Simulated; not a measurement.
# Mn2Cr2F9, PBE: a self-consistent calculation at fixed positions

Program: an electronic-structure code (development build), plane waves with its own PAW datasets. The cell is a crystal's, with a point defect. It was generated, and needn't be a real material.

## Input

Lengths are in Å, energies in eV and positions fractional. Keys for the starting density, mixing and convergence are left out.

```yaml
crystal:
  lattice:
    - [4.1589, 3.114424, 0.030529]
    - [4.140293, -3.08903, -0.00576]
    - [3.047736, -0.029057, -6.414432]
  atoms:
    - { symbol: Mn, position: [0.522531, 0.452943, 0.753664] }
    - { symbol: Mn, position: [0.478474, 0.525574, 0.255056] }
    - { symbol: Cr, position: [0.000373, 0.993308, 0.002366] }
    - { symbol: Cr, position: [0.011337, 0.988078, 0.505537] }
    - { symbol: F, position: [0.915444, 0.092093, 0.743744] }
    - { symbol: F, position: [0.081581, 0.906473, 0.238796] }
    - { symbol: F, position: [0.721339, 0.324311, 0.02284] }
    - { symbol: F, position: [0.713155, 0.281455, 0.467788] }
    - { symbol: F, position: [0.315786, 0.679383, 0.954323] }
    - { symbol: F, position: [0.352714, 0.727643, 0.525583] }
    - { symbol: F, position: [0.753818, 0.79337, 0.108949] }
    - { symbol: F, position: [0.207117, 0.269193, 0.377478] }
    - { symbol: F, position: [0.29612, 0.216038, 0.850524] }
kpoints:
  mp_grid: { grid: [4, 4, 3], shift: [0.0, 0.0, 0.0] }
magnetization:
  spin_polarized: false
scf:
  occupations: { method: fermi_dirac }
  lower_state_search: "off"
hamiltonian:
  pseudopotentials: { kind: paw }
  xc: pbe
basis:
  ecutwfc: 420
```

## Result

- Free energy: -21822.6740 eV per cell, -1678.6672 eV per atom (its zero depends on the PAW datasets)
- Energy extrapolated to zero smearing: -21822.2322 eV per cell
- Valence electrons: 121
- k-points at the start of the run: 26
- Spin: not polarised

Electrons near each atom are the smooth valence density's integral over a sphere (radii in Å: Mn 1.40, Cr 1.40, F 0.96). The spheres may overlap, only waves up to 11 Å⁻¹ are summed, and the values aren't ionic charges.

| Atom | Electrons |
|---|---|
| Mn 1 | 14.84 |
| Mn 2 | 14.28 |
| Cr 3 | 15.29 |
| Cr 4 | 14.52 |
| F 5 | 6.80 |
| F 6 | 6.81 |
| F 7 | 6.72 |
| F 8 | 6.74 |
| F 9 | 6.72 |
| F 10 | 6.72 |
| F 11 | 6.81 |
| F 12 | 6.75 |
| F 13 | 6.79 |

Long-wave Fourier components of the smooth valence density, as its integral over the cell times exp(-iG·r), in electrons:

| h k l | d, Å | Re | Im |
|---|---|---|---|
| 0 0 1 | 6.423 | 4.30 | -2.58 |
| 1 0 0 | 4.807 | 0.12 | -5.06 |
| 0 1 0 | 4.757 | 3.66 | -6.64 |
| 0 1 1 | 4.466 | 11.8 | 6.17 |
| 1 0 1 | 4.453 | -0.63 | 2.35 |
| 1 1 1 | 4.088 | -4.38 | 7.68 |
| 1 1 0 | 3.753 | 61.0 | -0.80 |
| 1 0 -1 | 3.438 | 0.04 | 8.45 |
| 0 1 -1 | 3.396 | -11.5 | 4.01 |
| 0 0 2 | 3.212 | 6.94 | 6.44 |
| 1 1 2 | 3.208 | 7.57 | -9.27 |
| 1 -1 0 | 3.102 | 41.8 | 0.11 |
| 0 1 2 | 3.092 | 39.8 | -0.18 |
| 1 0 2 | 3.071 | 39.8 | -0.24 |

This state isn't known to be the ground state.
